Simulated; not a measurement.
# Na2Eu2Sb2S8, PBEsol: a self-consistent calculation at fixed positions

Program: an electronic-structure code (development build), plane waves with its own PAW datasets. The cell is a known structure type with other elements put in, then strained and with its atoms displaced. It was generated, and needn't be a real material.

## Input

Lengths are in Å, energies in eV and positions fractional. Keys for the starting density, mixing and convergence are left out.

```yaml
crystal:
  lattice:
    - [-10.06096, -0.093682, -0.002636]
    - [-0.045778, -5.059484, 3.428675]
    - [0.047562, 5.040372, 3.400524]
  atoms:
    - { symbol: Na, position: [0.742667, 0.743047, 0.370272] }
    - { symbol: Na, position: [0.238079, 0.433629, 0.806846] }
    - { symbol: Eu, position: [0.505748, 0.998317, 0.044615] }
    - { symbol: Eu, position: [0.014606, 0.055243, 0.03863] }
    - { symbol: Sb, position: [0.225222, 0.725284, 0.344733] }
    - { symbol: Sb, position: [0.754884, 0.393745, 0.789184] }
    - { symbol: S, position: [0.437479, 0.603397, 0.125944] }
    - { symbol: S, position: [0.571979, 0.184316, 0.603819] }
    - { symbol: S, position: [0.058664, 0.627055, 0.178032] }
    - { symbol: S, position: [0.968563, 0.1648, 0.640025] }
    - { symbol: S, position: [0.254678, 0.841049, 0.732338] }
    - { symbol: S, position: [0.725522, 0.719382, 0.912847] }
    - { symbol: S, position: [0.753241, 0.30224, 0.133568] }
    - { symbol: S, position: [0.245628, 0.119441, 0.275037] }
kpoints:
  mp_grid: { grid: [2, 3, 3], shift: [0.5, 0.0, 0.0] }
magnetization:
  spin_polarized: false
scf:
  occupations: { method: methfessel_paxton, width: 0.0509 }
  lower_state_search: "off"
hamiltonian:
  pseudopotentials: { kind: paw }
  xc: pbesol
basis:
  ecutwfc: 420
```

## Result

- Free energy: -40167.2066 eV per cell, -2869.0862 eV per atom (its zero depends on the PAW datasets)
- Energy extrapolated to zero smearing: -40167.1897 eV per cell
- Valence electrons: 130
- k-points at the start of the run: 9
- Spin: not polarised

Electrons near each atom are the smooth valence density's integral over a sphere (radii in Å: Na 1.40, Eu 1.40, Sb 1.40, S 1.32). The spheres may overlap, only waves up to 11 Å⁻¹ are summed, and the values aren't ionic charges.

| Atom | Electrons |
|---|---|
| Na 1 | 8.30 |
| Na 2 | 8.31 |
| Eu 3 | 14.71 |
| Eu 4 | 14.74 |
| Sb 5 | 13.82 |
| Sb 6 | 13.98 |
| S 7 | 5.29 |
| S 8 | 5.33 |
| S 9 | 5.86 |
| S 10 | 5.24 |
| S 11 | 5.45 |
| S 12 | 6.08 |
| S 13 | 5.40 |
| S 14 | 5.32 |

Long-wave Fourier components of the smooth valence density, as its integral over the cell times exp(-iG·r), in electrons:

| h k l | d, Å | Re | Im |
|---|---|---|---|
| 1 0 0 | 10.060 | 2.48 | -1.41 |
| 0 1 0 | 5.672 | 8.60 | 3.26 |
| 0 0 1 | 5.642 | 24.9 | -5.98 |
| 0 1 -1 | 5.049 | -10.5 | 3.65 |
| 2 0 0 | 5.030 | -16.7 | -11.0 |
| 1 1 0 | 4.962 | 12.4 | -10.0 |
| 1 0 -1 | 4.944 | 10.3 | 4.99 |
| 1 -1 0 | 4.920 | -13.7 | -1.36 |
| 1 0 1 | 4.899 | -13.5 | 4.27 |
| 1 1 -1 | 4.547 | -7.07 | -10.9 |
| 1 -1 1 | 4.479 | 2.76 | 4.67 |
| 2 1 0 | 3.782 | 37.1 | -15.9 |
| 2 0 -1 | 3.775 | 24.8 | 9.03 |
| 2 -1 0 | 3.745 | 31.5 | 10.8 |

This state isn't known to be the ground state.
